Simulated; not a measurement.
# K2Cd2Cl6, r2SCAN: a self-consistent calculation at fixed positions

Program: an electronic-structure code (development build), plane waves with its own PAW datasets. The cell is a slab in vacuum. It was generated, and needn't be a real material.

## Input

Lengths are in Å, energies in eV and positions fractional. Keys for the starting density, mixing and convergence are left out.

```yaml
crystal:
  lattice:
    - [6.587957, 0.0, 0.0]
    - [-0.030337, -7.50791, 0.0]
    - [0.0, 0.0, 21.29895179]
  atoms:
    - { symbol: K, position: [0.63585, 0.7398, 0.60091933] }
    - { symbol: K, position: [0.130609, 0.747906, 0.39956218] }
    - { symbol: Cd, position: [0.378618, 0.246116, 0.50095652] }
    - { symbol: Cd, position: [0.873968, 0.242497, 0.49976033] }
    - { symbol: Cl, position: [0.631712, 0.246177, 0.59812269] }
    - { symbol: Cl, position: [0.136414, 0.491064, 0.55298234] }
    - { symbol: Cl, position: [0.62786, 0.487222, 0.45358839] }
    - { symbol: Cl, position: [0.133204, 0.246765, 0.39908067] }
    - { symbol: Cl, position: [0.626463, 0.994006, 0.4532296] }
    - { symbol: Cl, position: [0.141788, 0.990017, 0.55026223] }
kpoints:
  mp_grid: { grid: [3, 3, 1], shift: [0.0, 0.5, 0.0] }
magnetization:
  spin_polarized: false
scf:
  occupations: { method: fermi_dirac }
  lower_state_search: "off"
hamiltonian:
  pseudopotentials: { kind: paw }
  xc: r2scan
efield:
  axis: 3
  dipole_correction: true
basis:
  ecutwfc: 500
```

## Result

- Free energy: -26138.2437 eV per cell, -2613.8244 eV per atom (its zero depends on the PAW datasets)
- Energy extrapolated to zero smearing: -26138.2437 eV per cell
- Valence electrons: 100
- k-points at the start of the run: 5
- Spin: not polarised

Electrons near each atom are the smooth valence density's integral over a sphere (radii in Å: K 1.40, Cd 1.40, Cl 1.28). The spheres may overlap, only waves up to 11 Å⁻¹ are summed, and the values aren't ionic charges.

| Atom | Electrons |
|---|---|
| K 1 | 7.75 |
| K 2 | 7.75 |
| Cd 3 | 18.53 |
| Cd 4 | 18.50 |
| Cl 5 | 6.21 |
| Cl 6 | 6.19 |
| Cl 7 | 6.22 |
| Cl 8 | 6.19 |
| Cl 9 | 6.21 |
| Cl 10 | 6.19 |

Long-wave Fourier components of the smooth valence density, as its integral over the cell times exp(-iG·r), in electrons:

| h k l | d, Å | Re | Im |
|---|---|---|---|
| 0 0 1 | 21.299 | -91.5 | 0.44 |
| 0 0 2 | 10.649 | 69.6 | -0.82 |
| 0 1 0 | 7.508 | 1.03 | -34.6 |
| 0 0 3 | 7.100 | -43.0 | 1.06 |
| 0 1 1 | 7.081 | -1.23 | 34.3 |
| 0 1 -1 | 7.081 | -0.99 | 35.0 |
| 1 0 0 | 6.588 | -0.91 | -0.15 |
| 1 0 1 | 6.294 | -5.07 | -5.70 |
| 1 0 -1 | 6.294 | 7.08 | 5.73 |
| 0 1 2 | 6.136 | 1.39 | -34.2 |
| 0 1 -2 | 6.136 | 1.22 | -35.3 |
| 1 0 2 | 5.603 | 6.74 | 7.98 |
| 1 0 -2 | 5.603 | -9.23 | -7.30 |
| 0 0 4 | 5.325 | 21.1 | -1.06 |

This state isn't known to be the ground state.
